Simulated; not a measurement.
# Yb2P2O8, a composed functional: a self-consistent calculation at fixed positions

Program: an electronic-structure code (development build), plane waves with its own PAW datasets. The cell is a slab in vacuum. It was generated, and needn't be a real material.

## Input

Lengths are in Å, energies in eV and positions fractional. Keys for the starting density, mixing and convergence are left out.

```yaml
crystal:
  lattice:
    - [5.636654, 0.0, 0.0]
    - [-1.710959, -5.327115, 0.0]
    - [0.0, 0.0, 20.41442575]
  atoms:
    - { symbol: Yb, position: [0.361761, 0.630045, 0.58362777] }
    - { symbol: Yb, position: [0.19258, 0.80461, 0.41637223] }
    - { symbol: P, position: [0.968355, 0.022205, 0.53007749] }
    - { symbol: P, position: [0.580945, 0.413067, 0.47075396] }
    - { symbol: O, position: [0.951723, 0.05051, 0.45413856] }
    - { symbol: O, position: [0.832922, 0.52208, 0.43685286] }
    - { symbol: O, position: [0.143977, 0.87036, 0.53230781] }
    - { symbol: O, position: [0.477102, 0.177862, 0.43539801] }
    - { symbol: O, position: [0.610648, 0.396429, 0.54949667] }
    - { symbol: O, position: [0.079761, 0.282271, 0.56533585] }
    - { symbol: O, position: [0.42621, 0.592284, 0.47029473] }
    - { symbol: O, position: [0.729793, 0.919246, 0.5652496] }
kpoints:
  mp_grid: { grid: [4, 4, 1], shift: [0.0, 0.5, 0.0] }
magnetization:
  spin_polarized: false
scf:
  occupations: { method: cold, width: 0.0507 }
  lower_state_search: "off"
hamiltonian:
  pseudopotentials: { kind: paw }
  xc: { exchange: { rpbe: 0.39, pbe: 0.61 }, correlation: lyp }
efield:
  axis: 3
  dipole_correction: true
  amplitude: -0.203
basis:
  ecutwfc: 420
```

## Result

- Free energy: -33652.3036 eV per cell, -2804.3586 eV per atom (its zero depends on the PAW datasets)
- Energy extrapolated to zero smearing: -33652.3099 eV per cell
- Valence electrons: 106
- k-points at the start of the run: 8
- Spin: not polarised

Electrons near each atom are the smooth valence density's integral over a sphere (radii in Å: Yb 1.40, P 1.39, O 0.95). The spheres may overlap, only waves up to 11 Å⁻¹ are summed, and the values aren't ionic charges.

| Atom | Electrons |
|---|---|
| Yb 1 | 22.07 |
| Yb 2 | 22.01 |
| P 3 | 10.07 |
| P 4 | 9.98 |
| O 5 | 5.82 |
| O 6 | 5.89 |
| O 7 | 5.97 |
| O 8 | 5.97 |
| O 9 | 5.76 |
| O 10 | 5.86 |
| O 11 | 5.95 |
| O 12 | 5.95 |

Long-wave Fourier components of the smooth valence density, as its integral over the cell times exp(-iG·r), in electrons:

| h k l | d, Å | Re | Im |
|---|---|---|---|
| 0 0 1 | 20.414 | -95.8 | 0.40 |
| 0 0 2 | 10.207 | 68.4 | -0.65 |
| 0 0 3 | 6.805 | -31.4 | 0.67 |
| 1 0 0 | 5.367 | -4.65 | -27.1 |
| 0 1 0 | 5.327 | -5.94 | 26.8 |
| 1 0 1 | 5.190 | 2.61 | 15.6 |
| 1 0 -1 | 5.190 | 5.30 | 30.5 |
| 0 1 1 | 5.154 | 6.70 | -30.7 |
| 0 1 -1 | 5.154 | 3.42 | -15.0 |
| 0 0 4 | 5.104 | -5.31 | -0.45 |
| 1 0 2 | 4.750 | 0.08 | 0.03 |
| 1 0 -2 | 4.750 | -4.35 | -24.7 |
| 0 1 2 | 4.723 | -5.44 | 25.4 |
| 0 1 -2 | 4.723 | 0.00 | -0.53 |

This state isn't known to be the ground state.
